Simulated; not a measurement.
# Se2Mn, PBEsol: a self-consistent calculation at fixed positions

Program: an electronic-structure code (development build), plane waves with its own PAW datasets. The cell is a known structure type with other elements put in, at an estimated volume. It was generated, and needn't be a real material.

## Input

Lengths are in Å, energies in eV and positions fractional. Keys for the starting density, mixing and convergence are left out.

```yaml
crystal:
  lattice:
    - [3.30678774, 0.0, 0.0]
    - [-1.65339336, 2.86376628, 0.0]
    - [-1.65339336, 0.95458842, 6.49303646]
  atoms:
    - { symbol: Se, position: [0.7497, 0.2503, 0.249] }
    - { symbol: Mn, position: [0.3333, 0.6667, 0.0] }
    - { symbol: Se, position: [0.5833, 0.4167, 0.75] }
kpoints:
  mp_grid: { grid: [6, 6, 3], shift: [0.0, 0.0, 0.5] }
magnetization:
  spin_polarized: false
scf:
  occupations: { method: gaussian, width: 0.0355 }
  lower_state_search: "off"
hamiltonian:
  pseudopotentials: { kind: paw }
  xc: pbesol
basis:
  ecutwfc: 420
```

## Result

- Free energy: -14717.7414 eV per cell, -4905.9138 eV per atom (its zero depends on the PAW datasets)
- Energy extrapolated to zero smearing: -14717.7391 eV per cell
- Valence electrons: 47
- k-points at the start of the run: 34
- Spin: not polarised

Electrons near each atom are the smooth valence density's integral over a sphere (radii in Å: Se 1.40, Mn 1.40). The spheres may overlap, only waves up to 11 Å⁻¹ are summed, and the values aren't ionic charges.

| Atom | Electrons |
|---|---|
| Se 1 | 14.94 |
| Mn 2 | 14.61 |
| Se 3 | 14.94 |

Long-wave Fourier components of the smooth valence density, as its integral over the cell times exp(-iG·r), in electrons:

| h k l | d, Å | Re | Im |
|---|---|---|---|
| 0 0 1 | 6.493 | 13.8 | 0.00 |
| 0 0 2 | 3.247 | -11.8 | -0.14 |
| 1 0 0 | 2.833 | -14.1 | 6.98 |
| 0 1 0 | 2.833 | -14.1 | -6.98 |
| 1 -1 -1 | 2.833 | -14.1 | -6.99 |
| 1 0 -1 | 2.748 | -10.0 | 0.40 |
| 0 1 1 | 2.748 | -10.0 | -0.40 |
| 1 -1 0 | 2.748 | -10.0 | -0.40 |
| 1 0 1 | 2.469 | 0.21 | -15.9 |
| 0 1 -1 | 2.469 | 0.21 | 15.9 |
| 1 -1 -2 | 2.469 | 0.20 | 15.9 |
| 1 0 -2 | 2.307 | 3.36 | -20.7 |
| 0 1 2 | 2.307 | 3.36 | 20.7 |
| 1 -1 1 | 2.307 | 3.35 | 20.7 |

This state isn't known to be the ground state.
